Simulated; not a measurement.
# STh, BLYP: a self-consistent calculation at fixed positions

Program: an electronic-structure code (development build), plane waves with its own PAW datasets. The cell matches entry 1538652 of the Crystallography Open Database, at 1.029 times its volume per atom.

## Input

Lengths are in Å, energies in eV and positions fractional. Keys for the starting density, mixing and convergence are left out.

```yaml
crystal:
  lattice:
    - [0.0, 2.862858, 2.862858]
    - [2.862858, 0.0, 2.862858]
    - [2.862858, 2.862858, 0.0]
  atoms:
    - { symbol: S, position: [0.0, 0.0, 0.0] }
    - { symbol: Th, position: [0.5, 0.5, 0.5] }
kpoints:
  mp_grid: { grid: [5, 5, 5], shift: [0.0, 0.0, 0.0] }
magnetization:
  spin_polarized: false
scf:
  occupations: { method: fermi_dirac }
  lower_state_search: "off"
hamiltonian:
  pseudopotentials: { kind: paw }
  xc: blyp
basis:
  ecutwfc: 420
```

## Result

- Free energy: -14175.5537 eV per cell, -7087.7768 eV per atom (its zero depends on the PAW datasets)
- Energy extrapolated to zero smearing: -14175.5186 eV per cell
- Valence electrons: 18
- k-points at the start of the run: 10
- Spin: not polarised

Electrons near each atom are the smooth valence density's integral over a sphere (radii in Å: S 1.32, Th 1.40). The spheres may overlap, only waves up to 11 Å⁻¹ are summed, and the values aren't ionic charges.

| Atom | Electrons |
|---|---|
| S 1 | 5.62 |
| Th 2 | 8.65 |

Long-wave Fourier components of the smooth valence density, as its integral over the cell times exp(-iG·r), in electrons:

| h k l | d, Å | Re | Im |
|---|---|---|---|
| 0 0 1 | 3.306 | -1.51 | 0.00 |
| 0 1 0 | 3.306 | -1.51 | 0.00 |
| 1 0 0 | 3.306 | -1.51 | 0.00 |
| 1 1 1 | 3.306 | -1.51 | 0.00 |
| 0 1 1 | 2.863 | 5.92 | 0.00 |
| 1 0 1 | 2.863 | 5.92 | 0.00 |
| 1 1 0 | 2.863 | 5.92 | 0.00 |
| 1 2 1 | 2.024 | 2.01 | 0.00 |
| 2 1 1 | 2.024 | 2.01 | 0.00 |
| 0 1 -1 | 2.024 | 2.01 | 0.00 |
| 1 0 -1 | 2.024 | 2.01 | 0.00 |
| 1 1 2 | 2.024 | 2.01 | 0.00 |
| 1 -1 0 | 2.024 | 2.01 | 0.00 |
| 0 1 2 | 1.726 | -0.05 | 0.00 |

This state isn't known to be the ground state.
